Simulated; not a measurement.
# Ru2CdF6Ag3, PBE: a self-consistent calculation at fixed positions

Program: an electronic-structure code (development build), plane waves with its own PAW datasets. The cell is a known structure type with other elements put in, then strained and with its atoms displaced. It was generated, and needn't be a real material.

## Input

Lengths are in Å, energies in eV and positions fractional. Keys for the starting density, mixing and convergence are left out.

```yaml
crystal:
  lattice:
    - [2.879072, 4.9994, -0.084458]
    - [2.62082, -4.850035, 0.034168]
    - [1.921029, 0.133012, -6.825999]
  atoms:
    - { symbol: Ru, position: [0.385323, 0.716652, 0.046727] }
    - { symbol: Ru, position: [0.650541, 0.340846, 0.04362] }
    - { symbol: Cd, position: [0.041515, 0.021883, 0.015491] }
    - { symbol: F, position: [0.341743, 0.373347, 0.826923] }
    - { symbol: F, position: [0.602147, 0.55363, 0.157351] }
    - { symbol: F, position: [0.715165, 0.075723, 0.853857] }
    - { symbol: F, position: [0.891683, 0.262901, 0.154724] }
    - { symbol: F, position: [0.233062, 0.906035, 0.162679] }
    - { symbol: F, position: [0.078662, 0.725432, 0.826862] }
    - { symbol: Ag, position: [0.835485, 0.174997, 0.487976] }
    - { symbol: Ag, position: [0.187427, 0.804918, 0.520352] }
    - { symbol: Ag, position: [0.443569, 0.47002, 0.52943] }
kpoints:
  mp_grid: { grid: [4, 4, 3], shift: [0.5, 0.0, 0.5] }
magnetization:
  spin_polarized: false
scf:
  occupations: { method: fermi_dirac }
  lower_state_search: "off"
hamiltonian:
  pseudopotentials: { kind: paw }
  xc: pbe
basis:
  ecutwfc: 420
```

## Result

- Free energy: -47617.9465 eV per cell, -3968.1622 eV per atom (its zero depends on the PAW datasets)
- Energy extrapolated to zero smearing: -47617.7812 eV per cell
- Valence electrons: 151
- k-points at the start of the run: 24
- Spin: not polarised

Electrons near each atom are the smooth valence density's integral over a sphere (radii in Å: Ru 1.40, Cd 1.40, F 0.96, Ag 1.40). The spheres may overlap, only waves up to 11 Å⁻¹ are summed, and the values aren't ionic charges.

| Atom | Electrons |
|---|---|
| Ru 1 | 15.27 |
| Ru 2 | 16.26 |
| Cd 3 | 19.18 |
| F 4 | 6.78 |
| F 5 | 7.05 |
| F 6 | 6.71 |
| F 7 | 6.76 |
| F 8 | 6.86 |
| F 9 | 6.68 |
| Ag 10 | 17.87 |
| Ag 11 | 17.95 |
| Ag 12 | 17.99 |

Long-wave Fourier components of the smooth valence density, as its integral over the cell times exp(-iG·r), in electrons:

| h k l | d, Å | Re | Im |
|---|---|---|---|
| 0 0 1 | 6.807 | 14.9 | -5.22 |
| 1 -1 0 | 4.918 | -2.08 | 0.89 |
| 1 0 0 | 4.739 | -0.39 | -9.64 |
| 0 1 0 | 4.566 | 2.95 | -4.54 |
| 1 0 1 | 4.477 | 8.00 | 5.86 |
| 0 1 1 | 4.274 | 8.32 | -1.15 |
| 1 -1 1 | 4.032 | 6.98 | -4.66 |
| 1 -1 -1 | 3.943 | 9.41 | -11.0 |
| 1 0 -1 | 3.485 | -5.46 | 3.42 |
| 0 1 -1 | 3.443 | 10.6 | 1.02 |
| 0 0 2 | 3.403 | 56.8 | -21.1 |
| 1 0 2 | 3.188 | -3.18 | 4.45 |
| 0 1 2 | 3.091 | 11.8 | 4.39 |
| 2 -1 0 | 2.843 | -27.0 | -11.3 |

This state isn't known to be the ground state.
